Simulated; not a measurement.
# Ta2In4S8, RPBE: a self-consistent calculation at fixed positions

Program: an electronic-structure code (development build), plane waves with its own PAW datasets. The cell is a known structure type with other elements put in, at an estimated volume. It was generated, and needn't be a real material.

## Input

Lengths are in Å, energies in eV and positions fractional. Keys for the starting density, mixing and convergence are left out.

```yaml
crystal:
  lattice:
    - [0.0, 5.416907, 5.416907]
    - [5.416907, 0.0, 5.416907]
    - [5.416907, 5.416907, 0.0]
  atoms:
    - { symbol: Ta, position: [0.0, 0.0, 0.0] }
    - { symbol: Ta, position: [0.25, 0.25, 0.25] }
    - { symbol: In, position: [0.625, 0.625, 0.625] }
    - { symbol: In, position: [0.125, 0.625, 0.625] }
    - { symbol: In, position: [0.625, 0.625, 0.125] }
    - { symbol: In, position: [0.625, 0.125, 0.625] }
    - { symbol: S, position: [0.384, 0.384, 0.384] }
    - { symbol: S, position: [0.402, 0.866, 0.866] }
    - { symbol: S, position: [0.384, 0.384, 0.848] }
    - { symbol: S, position: [0.866, 0.402, 0.866] }
    - { symbol: S, position: [0.848, 0.384, 0.384] }
    - { symbol: S, position: [0.866, 0.866, 0.866] }
    - { symbol: S, position: [0.384, 0.848, 0.384] }
    - { symbol: S, position: [0.866, 0.866, 0.402] }
kpoints:
  mp_grid: { grid: [3, 3, 3], shift: [0.0, 0.0, 0.0] }
magnetization:
  spin_polarized: false
scf:
  occupations: { method: fermi_dirac }
  lower_state_search: "off"
hamiltonian:
  pseudopotentials: { kind: paw }
  xc: rpbe
basis:
  ecutwfc: 420
```

## Result

- Free energy: -49563.1963 eV per cell, -3540.2283 eV per atom (its zero depends on the PAW datasets)
- Energy extrapolated to zero smearing: -49563.0650 eV per cell
- Valence electrons: 126
- k-points at the start of the run: 4
- Spin: not polarised

Electrons near each atom are the smooth valence density's integral over a sphere (radii in Å: Ta 1.40, In 1.40, S 1.32). The spheres may overlap, only waves up to 11 Å⁻¹ are summed, and the values aren't ionic charges.

| Atom | Electrons |
|---|---|
| Ta 1 | 10.95 |
| Ta 2 | 10.95 |
| In 3 | 11.50 |
| In 4 | 11.50 |
| In 5 | 11.50 |
| In 6 | 11.50 |
| S 7 | 5.42 |
| S 8 | 5.42 |
| S 9 | 5.42 |
| S 10 | 5.42 |
| S 11 | 5.42 |
| S 12 | 5.42 |
| S 13 | 5.42 |
| S 14 | 5.42 |

Long-wave Fourier components of the smooth valence density, as its integral over the cell times exp(-iG·r), in electrons:

| h k l | d, Å | Re | Im |
|---|---|---|---|
| 0 0 1 | 6.255 | -7.35 | 7.35 |
| 0 1 0 | 6.255 | -7.35 | 7.35 |
| 1 0 0 | 6.255 | -7.35 | 7.35 |
| 1 1 1 | 6.255 | -7.35 | -7.35 |
| 0 1 -1 | 3.830 | 16.7 | 0.00 |
| 1 0 -1 | 3.830 | 16.7 | 0.00 |
| 1 1 2 | 3.830 | 16.7 | 0.00 |
| 1 2 1 | 3.830 | 16.7 | 0.00 |
| 1 -1 0 | 3.830 | 16.7 | 0.00 |
| 2 1 1 | 3.830 | 16.7 | 0.00 |
| 0 1 2 | 3.267 | 18.1 | 18.1 |
| 0 2 1 | 3.267 | 18.1 | 18.1 |
| 1 0 2 | 3.267 | 18.1 | 18.1 |
| 1 1 -1 | 3.267 | 18.1 | -18.1 |

This state isn't known to be the ground state.
